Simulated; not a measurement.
# Rb2Pa2F12, PBE: a self-consistent calculation at fixed positions

Program: an electronic-structure code (development build), plane waves with its own PAW datasets. The cell matches entry 1008938 of the Crystallography Open Database, at 1.028 times its volume per atom.

## Input

Lengths are in Å, energies in eV and positions fractional. Keys for the starting density, mixing and convergence are left out.

```yaml
crystal:
  lattice:
    - [4.061062, 6.06765, 0.0]
    - [4.061062, -6.06765, 0.0]
    - [0.0, 0.0, -5.914558]
  atoms:
    - { symbol: Rb, position: [0.25, 0.75, 0.5468] }
    - { symbol: Rb, position: [0.75, 0.25, 0.4532] }
    - { symbol: Pa, position: [0.5, 0.0, 0.0] }
    - { symbol: Pa, position: [0.0, 0.5, 0.0] }
    - { symbol: F, position: [0.4294, 0.5706, 0.8541] }
    - { symbol: F, position: [0.0706, 0.9294, 0.8541] }
    - { symbol: F, position: [0.5706, 0.4294, 0.1459] }
    - { symbol: F, position: [0.9294, 0.0706, 0.1459] }
    - { symbol: F, position: [0.6855, 0.9263, 0.7524] }
    - { symbol: F, position: [0.8145, 0.5737, 0.7524] }
    - { symbol: F, position: [0.9263, 0.6855, 0.2476] }
    - { symbol: F, position: [0.5737, 0.8145, 0.2476] }
    - { symbol: F, position: [0.3145, 0.0737, 0.2476] }
    - { symbol: F, position: [0.1855, 0.4263, 0.2476] }
    - { symbol: F, position: [0.0737, 0.3145, 0.7524] }
    - { symbol: F, position: [0.4263, 0.1855, 0.7524] }
kpoints:
  mp_grid: { grid: [3, 3, 3], shift: [0.0, 0.0, 0.0] }
magnetization:
  spin_polarized: false
scf:
  occupations: { method: fermi_dirac }
  lower_state_search: "off"
hamiltonian:
  pseudopotentials: { kind: paw }
  xc: pbe
basis:
  ecutwfc: 420
```

## Result

- Free energy: -43538.5911 eV per cell, -2721.1619 eV per atom (its zero depends on the PAW datasets)
- Energy extrapolated to zero smearing: -43538.5252 eV per cell
- Valence electrons: 128
- k-points at the start of the run: 8
- Spin: not polarised

Electrons near each atom are the smooth valence density's integral over a sphere (radii in Å: Rb 1.40, Pa 1.40, F 0.96). The spheres may overlap, only waves up to 11 Å⁻¹ are summed, and the values aren't ionic charges.

| Atom | Electrons |
|---|---|
| Rb 1 | 7.49 |
| Rb 2 | 7.49 |
| Pa 3 | 9.61 |
| Pa 4 | 9.61 |
| F 5 | 6.53 |
| F 6 | 6.53 |
| F 7 | 6.53 |
| F 8 | 6.53 |
| F 9 | 6.62 |
| F 10 | 6.62 |
| F 11 | 6.62 |
| F 12 | 6.62 |
| F 13 | 6.62 |
| F 14 | 6.62 |
| F 15 | 6.62 |
| F 16 | 6.62 |

Long-wave Fourier components of the smooth valence density, as the integral over the cell of the density times exp(-iG·r), in electrons:

| h k l | d, Å | Re | Im |
|---|---|---|---|
| 1 -1 0 | 6.068 | -12.4 | 0.00 |
| 0 0 1 | 5.915 | 22.3 | 0.00 |
| 0 1 1 | 4.448 | -0.32 | 0.00 |
| 0 1 -1 | 4.448 | 0.32 | 0.00 |
| 1 0 1 | 4.448 | 0.32 | 0.00 |
| 1 0 -1 | 4.448 | -0.32 | 0.00 |
| 1 -1 1 | 4.235 | 6.44 | 0.00 |
| 1 -1 -1 | 4.235 | 6.44 | 0.00 |
| 1 1 0 | 4.061 | -15.4 | 0.00 |
| 0 2 0 | 3.375 | 14.4 | 0.00 |
| 2 0 0 | 3.375 | 14.4 | 0.00 |
| 1 1 1 | 3.348 | -6.69 | 0.00 |
| 1 1 -1 | 3.348 | -6.69 | 0.00 |
| 1 -2 1 | 3.088 | 3.11 | 0.00 |

This state isn't known to be the ground state.
